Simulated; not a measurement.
# MnNbF6, a composed functional: a self-consistent calculation at fixed positions

Program: an electronic-structure code (development build), plane waves with its own PAW datasets. The cell is disordered. It was generated, and needn't be a real material.

## Input

Lengths are in Å, energies in eV and positions fractional. Keys for the starting density, mixing and convergence are left out.

```yaml
crystal:
  lattice:
    - [5.347882, -1.166392, 0.491954]
    - [0.597064, 4.143893, 0.129741]
    - [-0.12483, -0.676266, 5.878122]
  atoms:
    - { symbol: Mn, position: [0.470201, 0.231228, 0.143531] }
    - { symbol: Nb, position: [0.41731, 0.792841, 0.620032] }
    - { symbol: F, position: [0.926721, 0.784145, 0.443645] }
    - { symbol: F, position: [0.784635, 0.329582, 0.548955] }
    - { symbol: F, position: [0.160151, 0.654839, 0.049349] }
    - { symbol: F, position: [0.031776, 0.352608, 0.789016] }
    - { symbol: F, position: [0.740909, 0.733481, 0.988058] }
    - { symbol: F, position: [0.972997, 0.049778, 0.160666] }
kpoints:
  mp_grid: { grid: [4, 4, 3], shift: [0.0, 0.5, 0.5] }
magnetization:
  spin_polarized: false
scf:
  occupations: { method: fermi_dirac, width: 0.0836 }
  lower_state_search: "off"
hamiltonian:
  pseudopotentials: { kind: paw }
  xc: { exchange: r2scan, correlation: pbesol }
basis:
  ecutwfc: 500
```

## Result

- Free energy: -13324.2773 eV per cell, -1665.5347 eV per atom (its zero depends on the PAW datasets)
- Energy extrapolated to zero smearing: -13324.1350 eV per cell
- Valence electrons: 70
- k-points at the start of the run: 24
- Spin: not polarised

Electrons near each atom are the smooth valence density's integral over a sphere (radii in Å: Mn 1.40, Nb 1.40, F 0.96). The spheres may overlap, only waves up to 11 Å⁻¹ are summed, and the values aren't ionic charges.

| Atom | Electrons |
|---|---|
| Mn 1 | 13.37 |
| Nb 2 | 10.41 |
| F 3 | 6.50 |
| F 4 | 6.51 |
| F 5 | 6.52 |
| F 6 | 6.49 |
| F 7 | 6.55 |
| F 8 | 6.47 |

Long-wave Fourier components of the smooth valence density, as the integral over the cell of the density times exp(-iG·r), in electrons:

| h k l | d, Å | Re | Im |
|---|---|---|---|
| 0 0 1 | 5.874 | 6.22 | -4.33 |
| 1 0 0 | 5.462 | 2.13 | 2.91 |
| 1 0 1 | 4.186 | -0.53 | -2.91 |
| 0 1 0 | 4.166 | 0.01 | 1.49 |
| 1 0 -1 | 3.836 | -1.02 | -7.40 |
| 0 1 -1 | 3.533 | 5.30 | 3.85 |
| 1 -1 0 | 3.414 | -3.75 | -3.93 |
| 0 1 1 | 3.277 | -6.47 | -11.7 |
| 1 1 0 | 3.219 | -0.62 | 4.75 |
| 1 -1 1 | 3.119 | -6.99 | -12.8 |
| 0 0 2 | 2.937 | 9.20 | -20.3 |
| 1 1 -1 | 2.835 | -25.6 | 15.3 |
| 1 1 1 | 2.811 | 11.6 | 6.90 |
| 1 -1 -1 | 2.809 | 21.6 | 8.62 |

This state isn't known to be the ground state. Spin polarisation was switched off, and a magnetic state may lie much lower.
